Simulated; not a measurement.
# O6LaBa2B, PBE: a self-consistent calculation at fixed positions

Program: an electronic-structure code (development build), plane waves with its own PAW datasets. The cell is disordered. It was generated, and needn't be a real material.

## Input

Lengths are in Å, energies in eV and positions fractional. Keys for the starting density, mixing and convergence are left out.

```yaml
crystal:
  lattice:
    - [6.19352, -0.547284, -0.140099]
    - [-0.269027, 4.1936, -0.643323]
    - [0.13501, -0.54585, 6.500141]
  atoms:
    - { symbol: O, position: [0.592679, 0.616559, 0.712071] }
    - { symbol: O, position: [0.325275, 0.59076, 0.008451] }
    - { symbol: O, position: [0.957339, 0.95148, 0.510176] }
    - { symbol: O, position: [0.694912, 0.964839, 0.626625] }
    - { symbol: O, position: [0.744428, 0.248051, 0.472544] }
    - { symbol: O, position: [0.120146, 0.885285, 0.259021] }
    - { symbol: La, position: [0.682544, 0.619356, 0.217834] }
    - { symbol: Ba, position: [0.211352, 0.501224, 0.504817] }
    - { symbol: Ba, position: [0.011747, 0.084274, 0.92266] }
    - { symbol: B, position: [0.422628, 0.905846, 0.864791] }
kpoints:
  mp_grid: { grid: [3, 5, 3], shift: [0.0, 0.5, 0.5] }
magnetization:
  spin_polarized: false
scf:
  occupations: { method: fermi_dirac }
  lower_state_search: "off"
hamiltonian:
  pseudopotentials: { kind: paw }
  xc: pbe
basis:
  ecutwfc: 420
```

## Result

- Free energy: -21701.4425 eV per cell, -2170.1443 eV per atom (its zero depends on the PAW datasets)
- Energy extrapolated to zero smearing: -21701.3752 eV per cell
- Valence electrons: 70
- k-points at the start of the run: 23
- Spin: not polarised

Electrons near each atom are the smooth valence density's integral over a sphere (radii in Å: O 0.95, La 1.40, Ba 1.40, B 1.15). The spheres may overlap, only waves up to 11 Å⁻¹ are summed, and the values aren't ionic charges.

| Atom | Electrons |
|---|---|
| O 1 | 5.47 |
| O 2 | 5.51 |
| O 3 | 5.50 |
| O 4 | 5.44 |
| O 5 | 5.46 |
| O 6 | 5.48 |
| La 7 | 8.14 |
| Ba 8 | 7.46 |
| Ba 9 | 7.46 |
| B 10 | 2.40 |

Long-wave Fourier components of the smooth valence density, as its integral over the cell times exp(-iG·r), in electrons:

| h k l | d, Å | Re | Im |
|---|---|---|---|
| 0 0 1 | 6.340 | -8.75 | 0.33 |
| 1 0 0 | 6.149 | 3.76 | 5.08 |
| 1 0 -1 | 4.482 | -0.95 | -4.48 |
| 1 0 1 | 4.349 | -5.85 | -14.6 |
| 0 1 0 | 4.086 | 2.10 | 9.51 |
| 0 1 -1 | 3.877 | -5.53 | 0.00 |
| 1 -1 0 | 3.665 | 10.6 | 9.70 |
| 1 -1 1 | 3.479 | -8.19 | 0.34 |
| 1 1 0 | 3.191 | 16.2 | 0.43 |
| 0 0 2 | 3.170 | 6.37 | -2.95 |
| 0 1 1 | 3.116 | -1.95 | 5.52 |
| 1 1 -1 | 3.111 | 0.49 | -5.23 |
| 2 0 0 | 3.075 | -6.44 | -10.1 |
| 1 -1 -1 | 2.936 | 12.4 | -1.79 |

This state isn't known to be the ground state.
